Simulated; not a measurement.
# Sc4B6Si4, PBE: a self-consistent calculation at fixed positions

Program: an electronic-structure code (development build), plane waves with its own PAW datasets. The cell is a known structure type with other elements put in, at an estimated volume. It was generated, and needn't be a real material.

## Input

Lengths are in Å, energies in eV and positions fractional. Keys for the starting density, mixing and convergence are left out.

```yaml
crystal:
  lattice:
    - [5.756122, 0.0, 0.0]
    - [0.0, 7.869971, 0.0]
    - [0.0, 0.0, 3.655965]
  atoms:
    - { symbol: Sc, position: [0.391, 0.16984, 0.0] }
    - { symbol: Sc, position: [0.609, 0.83016, 0.0] }
    - { symbol: Sc, position: [0.891, 0.33016, 0.0] }
    - { symbol: Sc, position: [0.109, 0.66984, 0.0] }
    - { symbol: B, position: [0.19141, 0.41333, 0.5] }
    - { symbol: B, position: [0.80859, 0.58667, 0.5] }
    - { symbol: B, position: [0.69141, 0.08667, 0.5] }
    - { symbol: B, position: [0.30859, 0.91333, 0.5] }
    - { symbol: B, position: [0.0, 0.0, 0.0] }
    - { symbol: B, position: [0.5, 0.5, 0.0] }
    - { symbol: Si, position: [0.0753, 0.1501, 0.5] }
    - { symbol: Si, position: [0.9247, 0.8499, 0.5] }
    - { symbol: Si, position: [0.5753, 0.3499, 0.5] }
    - { symbol: Si, position: [0.4247, 0.6501, 0.5] }
kpoints:
  mp_grid: { grid: [3, 3, 5], shift: [0.0, 0.0, 0.5] }
magnetization:
  spin_polarized: false
scf:
  occupations: { method: fermi_dirac }
  lower_state_search: "off"
hamiltonian:
  pseudopotentials: { kind: paw }
  xc: pbe
basis:
  ecutwfc: 420
```

## Result

- Free energy: -12017.7136 eV per cell, -858.4081 eV per atom (its zero depends on the PAW datasets)
- Energy extrapolated to zero smearing: -12017.5841 eV per cell
- Valence electrons: 78
- k-points at the start of the run: 12
- Spin: not polarised

Electrons near each atom are the smooth valence density's integral over a sphere (radii in Å: Sc 1.40, B 1.15, Si 1.40). The spheres may overlap, only waves up to 11 Å⁻¹ are summed, and the values aren't ionic charges.

| Atom | Electrons |
|---|---|
| Sc 1 | 9.99 |
| Sc 2 | 9.99 |
| Sc 3 | 9.99 |
| Sc 4 | 9.99 |
| B 5 | 2.64 |
| B 6 | 2.64 |
| B 7 | 2.64 |
| B 8 | 2.64 |
| B 9 | 2.74 |
| B 10 | 2.74 |
| Si 11 | 4.03 |
| Si 12 | 4.03 |
| Si 13 | 4.03 |
| Si 14 | 4.03 |

Long-wave Fourier components of the smooth valence density, as its integral over the cell times exp(-iG·r), in electrons:

| h k l | d, Å | Re | Im |
|---|---|---|---|
| 1 1 0 | 4.646 | -6.17 | 0.00 |
| 1 -1 0 | 4.646 | -6.17 | 0.00 |
| 0 2 0 | 3.935 | -11.8 | 0.00 |
| 0 0 1 | 3.656 | 19.3 | 0.00 |
| 1 2 0 | 3.248 | -11.9 | 0.00 |
| 1 -2 0 | 3.248 | 11.9 | 0.00 |
| 2 0 0 | 2.878 | 5.93 | 0.00 |
| 1 1 1 | 2.873 | -7.01 | 0.00 |
| 1 1 -1 | 2.873 | -7.01 | 0.00 |
| 1 -1 1 | 2.873 | -7.01 | 0.00 |
| 1 -1 -1 | 2.873 | -7.01 | 0.00 |
| 2 1 0 | 2.703 | 16.2 | 0.00 |
| 2 -1 0 | 2.703 | -16.2 | 0.00 |
| 0 2 1 | 2.678 | -11.2 | 0.00 |

This state isn't known to be the ground state.
